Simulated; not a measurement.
# S4Gd2, r2SCAN: a self-consistent calculation at fixed positions

Program: an electronic-structure code (development build), plane waves with its own PAW datasets. The cell is a crystal's, with a point defect. It was generated, and needn't be a real material.

## Input

Lengths are in Å, energies in eV and positions fractional. Keys for the starting density, mixing and convergence are left out.

```yaml
crystal:
  lattice:
    - [-0.066655, 3.860118, 3.865829]
    - [4.040299, -0.037539, 3.836712]
    - [4.174575, 3.965277, -0.171814]
  atoms:
    - { symbol: S, position: [0.021748, 0.970066, 0.984289] }
    - { symbol: Gd, position: [0.214464, 0.263015, 0.264298] }
    - { symbol: S, position: [0.625753, 0.657049, 0.61111] }
    - { symbol: Gd, position: [0.104692, 0.626561, 0.571258] }
    - { symbol: S, position: [0.629361, 0.583823, 0.120213] }
    - { symbol: S, position: [0.644486, 0.109387, 0.599004] }
kpoints:
  mp_grid: { grid: [4, 4, 4], shift: [0.0, 0.5, 0.5] }
magnetization:
  spin_polarized: false
scf:
  occupations: { method: fermi_dirac }
  lower_state_search: standard
hamiltonian:
  pseudopotentials: { kind: paw }
  xc: r2scan
basis:
  ecutwfc: 500
```

## Result

- Free energy: -22304.7954 eV per cell, -3717.4659 eV per atom (its zero depends on the PAW datasets)
- Energy extrapolated to zero smearing: -22304.6589 eV per cell
- Valence electrons: 60
- k-points at the start of the run: 32
- Spin: not polarised

Electrons near each atom are the smooth valence density's integral over a sphere (radii in Å: S 1.32, Gd 1.40). The spheres may overlap, only waves up to 11 Å⁻¹ are summed, and the values aren't ionic charges.

| Atom | Electrons |
|---|---|
| S 1 | 5.16 |
| Gd 2 | 15.74 |
| S 3 | 5.30 |
| Gd 4 | 15.99 |
| S 5 | 5.16 |
| S 6 | 5.22 |

Long-wave Fourier components of the smooth valence density, as the integral over the cell of the density times exp(-iG·r), in electrons:

| h k l | d, Å | Re | Im |
|---|---|---|---|
| 0 0 1 | 4.776 | -13.2 | -5.11 |
| 1 0 0 | 4.608 | 9.80 | -12.9 |
| 0 1 0 | 4.573 | -9.21 | -0.02 |
| 1 1 1 | 4.510 | -2.11 | -3.09 |
| 0 1 1 | 4.136 | -7.24 | -5.37 |
| 1 1 0 | 3.932 | -9.96 | 7.51 |
| 1 0 1 | 3.929 | -14.0 | 5.86 |
| 1 0 -1 | 2.923 | 4.55 | 3.95 |
| 1 1 2 | 2.871 | 17.1 | 7.55 |
| 0 1 -1 | 2.830 | 19.4 | -4.22 |
| 1 -1 0 | 2.827 | 4.11 | 1.15 |
| 1 2 1 | 2.782 | 18.3 | 6.01 |
| 2 1 1 | 2.731 | 5.52 | -1.95 |
| 0 1 2 | 2.526 | 6.65 | 19.6 |

This state isn't known to be the ground state. Spin polarisation was switched off, and a magnetic state may lie much lower.
